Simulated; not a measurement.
# Yb2O3NAl, a composed functional: a self-consistent calculation at fixed positions

Program: an electronic-structure code (development build), plane waves with its own PAW datasets. The cell is a crystal's, with a point defect. It was generated, and needn't be a real material.

## Input

Lengths are in Å, energies in eV and positions fractional. Keys for the starting density, mixing and convergence are left out.

```yaml
crystal:
  lattice:
    - [-0.034544, 3.495421, -0.020208]
    - [3.562836, -0.034544, -0.024561]
    - [1.805682, 1.764613, -6.078227]
  atoms:
    - { symbol: Yb, position: [0.603504, 0.65555, 0.703105] }
    - { symbol: O, position: [0.192083, 0.123392, 0.617147] }
    - { symbol: O, position: [0.492921, 0.005709, 0.982243] }
    - { symbol: "N", position: [0.991125, 0.506605, 0.973908] }
    - { symbol: Al, position: [0.027881, 0.986404, 0.005143] }
    - { symbol: O, position: [0.814856, 0.817098, 0.37482] }
    - { symbol: Yb, position: [0.413642, 0.377189, 0.260393] }
kpoints:
  mp_grid: { grid: [5, 5, 3], shift: [0.5, 0.5, 0.5] }
magnetization:
  spin_polarized: false
scf:
  occupations: { method: methfessel_paxton, width: 0.0515 }
  lower_state_search: "off"
hamiltonian:
  pseudopotentials: { kind: paw }
  xc: { exchange: { pbe: 0.81, slater: 0.19 }, correlation: pbe }
total_charge: 1
basis:
  ecutwfc: 420
```

## Result

- Free energy: -30093.4388 eV per cell, -4299.0627 eV per atom (its zero depends on the PAW datasets)
- Energy extrapolated to zero smearing: -30093.4387 eV per cell
- Valence electrons: 73
- k-points at the start of the run: 38
- Spin: not polarised

Electrons near each atom are the smooth valence density's integral over a sphere (radii in Å: Yb 1.40, O 0.95, N 1.02, Al 1.40). The spheres may overlap, only waves up to 11 Å⁻¹ are summed, and the values aren't ionic charges.

| Atom | Electrons |
|---|---|
| Yb 1 | 22.20 |
| O 2 | 5.58 |
| O 3 | 5.86 |
| N 4 | 5.01 |
| Al 5 | 4.85 |
| O 6 | 5.63 |
| Yb 7 | 22.04 |

Long-wave Fourier components of the smooth valence density, as its integral over the cell times exp(-iG·r), in electrons:

| h k l | d, Å | Re | Im |
|---|---|---|---|
| 0 0 1 | 6.055 | -3.63 | 0.27 |
| 0 1 1 | 3.430 | -19.3 | 0.01 |
| 0 1 0 | 3.405 | -15.2 | 3.39 |
| 1 0 1 | 3.368 | -10.8 | -0.93 |
| 1 0 0 | 3.347 | -25.4 | 1.30 |
| 0 0 2 | 3.028 | -21.1 | -4.87 |
| 0 1 2 | 2.689 | 21.3 | 1.71 |
| 1 0 2 | 2.658 | 20.7 | 4.88 |
| 0 1 -1 | 2.653 | 19.0 | -6.90 |
| 1 0 -1 | 2.627 | 12.5 | -3.31 |
| 1 -1 0 | 2.519 | 28.7 | -0.91 |
| 1 1 1 | 2.470 | 28.3 | -0.77 |
| 1 -1 -1 | 2.327 | -9.64 | 1.54 |
| 1 -1 1 | 2.325 | -21.9 | -2.69 |

This state isn't known to be the ground state.
